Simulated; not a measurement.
# O8Lu2V2, PBEsol: a self-consistent calculation at fixed positions

Program: an electronic-structure code (development build), plane waves with its own PAW datasets. The cell is strained, with displaced atoms. It was generated, and needn't be a real material.

## Input

Lengths are in Å, energies in eV and positions fractional. Keys for the starting density, mixing and convergence are left out.

```yaml
crystal:
  lattice:
    - [-3.55555097, 3.59633817, 3.14105326]
    - [3.53514588, -3.59508743, 3.11652863]
    - [3.51265661, 3.55219306, -3.13963683]
  atoms:
    - { symbol: O, position: [0.53502078, 0.34599857, 0.19066661] }
    - { symbol: O, position: [0.09495669, 0.41043706, 0.30941208] }
    - { symbol: O, position: [0.16814087, 0.36279519, 0.80959464] }
    - { symbol: O, position: [0.09841656, 0.79673873, 0.68824213] }
    - { symbol: O, position: [0.21854642, 0.91742652, 0.31599596] }
    - { symbol: O, position: [0.6455512, 0.46236641, 0.80673151] }
    - { symbol: O, position: [0.59081578, 0.90517024, 0.69452566] }
    - { symbol: O, position: [0.65746196, 0.8463717, 0.20233109] }
    - { symbol: Lu, position: [0.99929011, 0.99706436, 0.00773695] }
    - { symbol: Lu, position: [0.75053408, 0.24711039, 0.50164228] }
    - { symbol: V, position: [0.50823607, 0.49358359, 0.00099824] }
    - { symbol: V, position: [0.26074405, 0.75819292, 0.51282508] }
kpoints:
  mp_grid: { grid: [4, 4, 4], shift: [0.5, 0.5, 0.0] }
magnetization:
  spin_polarized: false
scf:
  occupations: { method: fermi_dirac, width: 0.0137 }
  lower_state_search: "off"
hamiltonian:
  pseudopotentials: { kind: paw }
  xc: pbesol
basis:
  ecutwfc: 420
```

## Result

- Free energy: -39494.5049 eV per cell, -3291.2087 eV per atom (its zero depends on the PAW datasets)
- Energy extrapolated to zero smearing: -39494.5049 eV per cell
- Valence electrons: 124
- k-points at the start of the run: 32
- Spin: not polarised

Electrons near each atom are the smooth valence density's integral over a sphere (radii in Å: O 0.95, Lu 1.40, V 1.40). The spheres may overlap, only waves up to 11 Å⁻¹ are summed, and the values aren't ionic charges.

| Atom | Electrons |
|---|---|
| O 1 | 5.80 |
| O 2 | 5.76 |
| O 3 | 5.73 |
| O 4 | 5.79 |
| O 5 | 5.72 |
| O 6 | 5.84 |
| O 7 | 5.83 |
| O 8 | 5.74 |
| Lu 9 | 22.82 |
| Lu 10 | 22.83 |
| V 11 | 15.86 |
| V 12 | 15.77 |

Long-wave Fourier components of the smooth valence density, as its integral over the cell times exp(-iG·r), in electrons:

| h k l | d, Å | Re | Im |
|---|---|---|---|
| 1 -1 0 | 5.049 | 0.34 | -0.80 |
| 0 0 1 | 4.988 | -0.62 | -0.10 |
| 1 0 0 | 4.709 | 6.29 | 7.70 |
| 0 1 -1 | 4.707 | 7.10 | 8.73 |
| 1 0 -1 | 4.694 | 6.93 | -5.65 |
| 0 1 0 | 4.664 | 8.69 | -7.77 |
| 1 -1 1 | 3.574 | 60.5 | -3.29 |
| 1 -1 -1 | 3.524 | 60.2 | 0.57 |
| 1 1 -1 | 3.129 | 0.73 | 0.92 |
| 2 -1 0 | 2.855 | 2.74 | -1.89 |
| 1 -2 1 | 2.848 | 3.47 | 1.78 |
| 2 -1 -1 | 2.839 | 3.07 | 4.14 |
| 0 1 -2 | 2.832 | 3.04 | -1.74 |
| 1 0 1 | 2.826 | 4.16 | -3.70 |

This state isn't known to be the ground state.
